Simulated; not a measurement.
# PdSm3, a composed functional: a self-consistent calculation at fixed positions

Program: an electronic-structure code (development build), plane waves with its own PAW datasets. The cell is a known structure type with other elements put in, at an estimated volume. It was generated, and needn't be a real material.

## Input

Lengths are in Å, energies in eV and positions fractional. Keys for the starting density, mixing and convergence are left out.

```yaml
crystal:
  lattice:
    - [4.51991926, 0.0, 0.0]
    - [0.0, 4.51991926, 0.0]
    - [0.0, 0.0, 4.51991926]
  atoms:
    - { symbol: Pd, position: [0.0, 0.0, 0.0], spin: 1.0 }
    - { symbol: Sm, position: [0.0, 0.5, 0.5], spin: 5.0 }
    - { symbol: Sm, position: [0.5, 0.0, 0.5], spin: 5.0 }
    - { symbol: Sm, position: [0.5, 0.5, 0.0], spin: 5.0 }
kpoints:
  mp_grid: { grid: [4, 4, 4], shift: [0, 0, 0] }
magnetization:
  spin_polarized: true
scf:
  occupations: { method: methfessel_paxton, width: 0.0469 }
hamiltonian:
  pseudopotentials: { kind: paw }
  xc:
    exchange: hjs_pbesol
    correlation: pbesol
    exx: { coeff: 0.15, omega: 0.252 }
basis:
  ecutwfc: 420
```

## Result

- Free energy: -31403.5810 eV per cell, -7850.8953 eV per atom (its zero depends on the PAW datasets)
- Energy extrapolated to zero smearing: -31403.5809 eV per cell
- Valence electrons: 66
- k-points at the start of the run: 10
- Spin: collinear
- Total spin moment of the cell: about 20.2 μB

Electrons near each atom are the smooth valence density's integral over a sphere (radii in Å: Pd 1.40, Sm 1.40). The spheres may overlap, only waves up to 11 Å⁻¹ are summed, and the values aren't ionic charges. The spin moments are the program's own, from other spheres that don't overlap.

| Atom | Electrons | Spin moment, μB |
|---|---|---|
| Pd 1 | 17.34 | 0.11 |
| Sm 2 | 14.04 | 6.18 |
| Sm 3 | 14.04 | 6.18 |
| Sm 4 | 14.04 | 6.18 |

Long-wave Fourier components of the smooth valence density, as its integral over the cell times exp(-iG·r), in electrons:

| h k l | d, Å | Re | Im |
|---|---|---|---|
| 0 0 1 | 4.520 | 2.92 | 0.00 |
| 0 1 0 | 4.520 | 2.92 | 0.00 |
| 1 0 0 | 4.520 | 2.92 | 0.00 |
| 0 1 1 | 3.196 | 3.01 | 0.00 |
| 0 1 -1 | 3.196 | 3.01 | 0.00 |
| 1 0 1 | 3.196 | 3.01 | 0.00 |
| 1 0 -1 | 3.196 | 3.01 | 0.00 |
| 1 1 0 | 3.196 | 3.01 | 0.00 |
| 1 -1 0 | 3.196 | 3.01 | 0.00 |
| 1 1 1 | 2.610 | 33.0 | 0.00 |
| 1 1 -1 | 2.610 | 33.0 | 0.00 |
| 1 -1 1 | 2.610 | 33.0 | 0.00 |
| 1 -1 -1 | 2.610 | 33.0 | 0.00 |
| 0 0 2 | 2.260 | 27.7 | 0.00 |

This state isn't known to be the ground state. An open f shell has many self-consistent states, and a run often ends in a higher one.
